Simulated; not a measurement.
# CoO2H2, a composed functional: a self-consistent calculation at fixed positions

Program: an electronic-structure code (development build), plane waves with its own PAW datasets. The cell matches entry 1548810 of the Crystallography Open Database, at 1.024 times its volume per atom.

## Input

Lengths are in Å, energies in eV and positions fractional. Keys for the starting density, mixing and convergence are left out.

```yaml
crystal:
  lattice:
    - [3.211757, 0.0, 0.0]
    - [-1.605879, 2.781466, 0.0]
    - [0.0, 0.0, 4.690617]
  atoms:
    - { symbol: Co, position: [0.0, 0.0, 0.0] }
    - { symbol: O, position: [0.3333, 0.6667, 0.2246] }
    - { symbol: O, position: [0.6667, 0.3333, 0.7754] }
    - { symbol: H, position: [0.3333, 0.6667, 0.429] }
    - { symbol: H, position: [0.6667, 0.3333, 0.571] }
kpoints:
  mp_grid: { grid: [4, 4, 2], shift: [0, 0, 0] }
magnetization:
  spin_polarized: false
scf:
  occupations: { method: fermi_dirac }
hamiltonian:
  pseudopotentials: { kind: paw }
  xc:
    exchange: pbe
    correlation: pbe
    exx: [{ coeff: 0.357, omega: 0.905 }, { coeff: 0.061 }]
basis:
  ecutwfc: 420
```

## Result

The hybrid ran on the mesh above. Its free energy and density were then corrected to a 6×6×4 mesh, by adding the change that a PBE run showed between the two meshes.

- Free energy: -6288.0559 eV per cell, -1257.6112 eV per atom (its zero depends on the PAW datasets)
- Valence electrons: 31
- k-points at the start of the run: 14
- Spin: not polarised

Electrons near each atom are the smooth valence density's integral over a sphere (radii in Å: Co 1.39, O 0.95, H 0.66). The spheres may overlap, only waves up to 11 Å⁻¹ are summed, and the values aren't ionic charges.

| Atom | Electrons |
|---|---|
| Co 1 | 16.38 |
| O 2 | 5.86 |
| O 3 | 5.86 |
| H 4 | 1.08 |
| H 5 | 1.08 |

Long-wave Fourier components of the smooth valence density, as its integral over the cell times exp(-iG·r), in electrons:

| h k l | d, Å | Re | Im |
|---|---|---|---|
| 0 0 1 | 4.691 | 15.1 | 0.00 |
| 0 1 0 | 2.781 | 7.31 | 0.00 |
| 1 0 0 | 2.781 | 7.31 | 0.00 |
| 1 -1 0 | 2.781 | 7.35 | 0.00 |
| 0 1 1 | 2.393 | 17.5 | 0.00 |
| 0 1 -1 | 2.393 | 4.08 | 0.00 |
| 1 0 1 | 2.393 | 4.08 | 0.00 |
| 1 0 -1 | 2.393 | 17.5 | 0.00 |
| 1 -1 1 | 2.393 | 17.6 | 0.00 |
| 1 -1 -1 | 2.393 | 4.04 | 0.00 |
| 0 0 2 | 2.345 | 4.21 | 0.00 |
| 0 1 2 | 1.793 | 11.9 | 0.00 |
| 0 1 -2 | 1.793 | 10.1 | 0.00 |
| 1 0 2 | 1.793 | 10.1 | 0.00 |

A later search on this cell and these settings reached a state 37 meV per atom lower, so the state above isn't the ground state.
